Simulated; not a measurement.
# In12Co4, a composed functional: a self-consistent calculation at fixed positions

Program: an electronic-structure code (development build), plane waves with its own PAW datasets. The cell matches entry 1536086 of the Crystallography Open Database, at 0.998 times its volume per atom.

## Input

Lengths are in Å, energies in eV and positions fractional. Keys for the starting density, mixing and convergence are left out.

```yaml
crystal:
  lattice:
    - [6.829538, 0.0, 0.0]
    - [0.0, 6.829538, 0.0]
    - [0.0, 0.0, 7.087259]
  atoms:
    - { symbol: In, position: [0.0, 0.5, 0.0] }
    - { symbol: In, position: [0.0, 0.5, 0.5] }
    - { symbol: In, position: [0.5, 0.0, 0.5] }
    - { symbol: In, position: [0.5, 0.0, 0.0] }
    - { symbol: Co, position: [0.34999, 0.34999, 0.0] }
    - { symbol: Co, position: [0.15001, 0.84999, 0.5] }
    - { symbol: Co, position: [0.65001, 0.65001, 0.0] }
    - { symbol: Co, position: [0.84999, 0.15001, 0.5] }
    - { symbol: In, position: [0.15459, 0.15459, 0.25514] }
    - { symbol: In, position: [0.34541, 0.65459, 0.75514] }
    - { symbol: In, position: [0.84541, 0.84541, 0.25514] }
    - { symbol: In, position: [0.65459, 0.34541, 0.75514] }
    - { symbol: In, position: [0.65459, 0.34541, 0.24486] }
    - { symbol: In, position: [0.84541, 0.84541, 0.74486] }
    - { symbol: In, position: [0.34541, 0.65459, 0.24486] }
    - { symbol: In, position: [0.15459, 0.15459, 0.74486] }
kpoints:
  mp_grid: { grid: [3, 3, 3], shift: [0.5, 0.5, 0.5] }
magnetization:
  spin_polarized: false
scf:
  occupations: { method: fermi_dirac }
  lower_state_search: "off"
hamiltonian:
  pseudopotentials: { kind: paw }
  xc: { exchange: r2scan, correlation: pbesol }
basis:
  ecutwfc: 500
```

## Result

- Free energy: -87992.3448 eV per cell, -5499.5215 eV per atom (its zero depends on the PAW datasets)
- Energy extrapolated to zero smearing: -87992.2449 eV per cell
- Valence electrons: 224
- k-points at the start of the run: 6
- Spin: not polarised

Electrons near each atom are the smooth valence density's integral over a sphere (radii in Å: In 1.40, Co 1.39). The spheres may overlap, only waves up to 11 Å⁻¹ are summed, and the values aren't ionic charges.

| Atom | Electrons |
|---|---|
| In 1 | 11.55 |
| In 2 | 11.55 |
| In 3 | 11.55 |
| In 4 | 11.55 |
| Co 5 | 16.77 |
| Co 6 | 16.77 |
| Co 7 | 16.77 |
| Co 8 | 16.77 |
| In 9 | 11.51 |
| In 10 | 11.51 |
| In 11 | 11.51 |
| In 12 | 11.51 |
| In 13 | 11.51 |
| In 14 | 11.51 |
| In 15 | 11.51 |
| In 16 | 11.51 |

Long-wave Fourier components of the smooth valence density, as its integral over the cell times exp(-iG·r), in electrons:

| h k l | d, Å | Re | Im |
|---|---|---|---|
| 0 1 1 | 4.918 | -37.1 | 0.00 |
| 0 1 -1 | 4.918 | -37.1 | 0.00 |
| 1 0 1 | 4.918 | -37.1 | 0.00 |
| 1 0 -1 | 4.918 | -37.1 | 0.00 |
| 1 1 0 | 4.829 | 5.99 | 0.00 |
| 1 -1 0 | 4.829 | 5.99 | 0.00 |
| 1 1 1 | 3.991 | -36.0 | 0.00 |
| 1 1 -1 | 3.991 | -36.0 | 0.00 |
| 1 -1 1 | 3.991 | 36.0 | 0.00 |
| 1 -1 -1 | 3.991 | 36.0 | 0.00 |
| 0 0 2 | 3.544 | 20.5 | 0.00 |
| 0 2 0 | 3.415 | -7.73 | 0.00 |
| 2 0 0 | 3.415 | -7.73 | 0.00 |
| 1 2 0 | 3.054 | -7.84 | 0.00 |

This state isn't known to be the ground state.
